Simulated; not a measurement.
# In2F2S4, a composed functional: a self-consistent calculation at fixed positions

Program: an electronic-structure code (development build), plane waves with its own PAW datasets. The cell is a known structure type with other elements put in, then strained and with its atoms displaced. It was generated, and needn't be a real material.

## Input

Lengths are in Å, energies in eV and positions fractional. Keys for the starting density, mixing and convergence are left out.

```yaml
crystal:
  lattice:
    - [-0.081555, 5.616754, -0.036194]
    - [5.637369, -0.081555, -0.036614]
    - [2.812988, 2.802278, -5.393794]
  atoms:
    - { symbol: In, position: [0.482859, 0.50246, 0.043215] }
    - { symbol: In, position: [0.243951, 0.78513, 0.513516] }
    - { symbol: F, position: [0.008192, 0.969783, 0.983848] }
    - { symbol: F, position: [0.772974, 0.277462, 0.507736] }
    - { symbol: S, position: [0.380504, 0.386281, 0.696506] }
    - { symbol: S, position: [0.628657, 0.067725, 0.299107] }
    - { symbol: S, position: [0.940716, 0.920921, 0.696387] }
    - { symbol: S, position: [0.173172, 0.639014, 0.233878] }
kpoints:
  mp_grid: { grid: [4, 4, 4], shift: [0.5, 0.0, 0.0] }
magnetization:
  spin_polarized: false
scf:
  occupations: { method: fermi_dirac }
  lower_state_search: "off"
hamiltonian:
  pseudopotentials: { kind: paw }
  xc: { exchange: { pbe: 0.61, rpw86: 0.39 }, correlation: pbe }
basis:
  ecutwfc: 420
```

## Result

- Free energy: -16477.0640 eV per cell, -2059.6330 eV per atom (its zero depends on the PAW datasets)
- Energy extrapolated to zero smearing: -16476.9193 eV per cell
- Valence electrons: 64
- k-points at the start of the run: 32
- Spin: not polarised

Electrons near each atom are the smooth valence density's integral over a sphere (radii in Å: In 1.40, F 0.96, S 1.32). The spheres may overlap, only waves up to 11 Å⁻¹ are summed, and the values aren't ionic charges.

| Atom | Electrons |
|---|---|
| In 1 | 11.63 |
| In 2 | 12.30 |
| F 3 | 6.53 |
| F 4 | 6.54 |
| S 5 | 5.04 |
| S 6 | 5.31 |
| S 7 | 5.43 |
| S 8 | 5.47 |

Long-wave Fourier components of the smooth valence density, as its integral over the cell times exp(-iG·r), in electrons:

| h k l | d, Å | Re | Im |
|---|---|---|---|
| 0 0 1 | 5.357 | -4.37 | -1.31 |
| 0 1 1 | 5.015 | -4.61 | 1.90 |
| 1 0 1 | 5.000 | -3.09 | 6.77 |
| 0 1 0 | 4.960 | -0.98 | 5.82 |
| 1 0 0 | 4.946 | -2.56 | -7.41 |
| 1 -1 0 | 4.037 | 0.23 | -0.93 |
| 1 1 1 | 3.921 | 0.68 | 3.92 |
| 1 -1 -1 | 3.224 | 22.4 | -6.77 |
| 1 -1 1 | 3.224 | 27.5 | 10.0 |
| 1 1 2 | 3.192 | 25.0 | -17.5 |
| 1 1 0 | 3.136 | 28.4 | 8.44 |
| 0 1 2 | 3.035 | 0.45 | 8.64 |
| 1 0 2 | 3.031 | -3.37 | 1.37 |
| 0 1 -1 | 2.998 | -4.55 | -2.56 |

This state isn't known to be the ground state.
